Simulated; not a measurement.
# CeN, PBE: a self-consistent calculation at fixed positions

Program: an electronic-structure code (development build), plane waves with its own PAW datasets. The cell is a known structure type with other elements put in, then strained and with its atoms displaced. It was generated, and needn't be a real material.

## Input

Lengths are in Å, energies in eV and positions fractional. Keys for the starting density, mixing and convergence are left out.

```yaml
crystal:
  lattice:
    - [-0.010411, 2.458964, 2.514283]
    - [2.360923, 0.0977, 2.406172]
    - [2.549602, 2.539533, -0.09098]
  atoms:
    - { symbol: Ce, position: [0.019989, 0.984815, 0.966947] }
    - { symbol: "N", position: [0.476816, 0.496214, 0.476868] }
kpoints:
  mp_grid: { grid: [6, 7, 6], shift: [0.0, 0.0, 0.5] }
magnetization:
  spin_polarized: false
scf:
  occupations: { method: fermi_dirac }
  lower_state_search: "off"
hamiltonian:
  pseudopotentials: { kind: paw }
  xc: pbe
basis:
  ecutwfc: 420
```

## Result

- Free energy: -6962.3850 eV per cell, -3481.1925 eV per atom (its zero depends on the PAW datasets)
- Energy extrapolated to zero smearing: -6962.3463 eV per cell
- Valence electrons: 17
- k-points at the start of the run: 126
- Spin: not polarised

Electrons near each atom are the smooth valence density's integral over a sphere (radii in Å: Ce 1.40, N 1.02). The spheres may overlap, only waves up to 11 Å⁻¹ are summed, and the values aren't ionic charges.

| Atom | Electrons |
|---|---|
| Ce 1 | 9.56 |
| N 2 | 4.86 |

Long-wave Fourier components of the smooth valence density, as its integral over the cell times exp(-iG·r), in electrons:

| h k l | d, Å | Re | Im |
|---|---|---|---|
| 0 0 1 | 2.991 | 1.01 | 0.44 |
| 1 0 0 | 2.862 | 0.86 | -1.02 |
| 1 1 1 | 2.851 | 0.94 | -0.30 |
| 0 1 0 | 2.701 | 0.57 | 0.28 |
| 1 1 0 | 2.499 | 6.00 | 0.41 |
| 0 1 1 | 2.450 | 5.63 | 1.35 |
| 1 0 1 | 2.446 | 5.65 | 1.07 |
| 1 0 -1 | 1.825 | 2.50 | -0.27 |
| 1 1 2 | 1.798 | 2.17 | 1.01 |
| 2 1 1 | 1.758 | 2.00 | 0.73 |
| 0 1 -1 | 1.738 | 2.04 | -0.25 |
| 1 2 1 | 1.683 | 1.64 | 0.56 |
| 1 -1 0 | 1.671 | 1.65 | 0.11 |
| 0 1 2 | 1.544 | -1.07 | -0.35 |

This state isn't known to be the ground state.
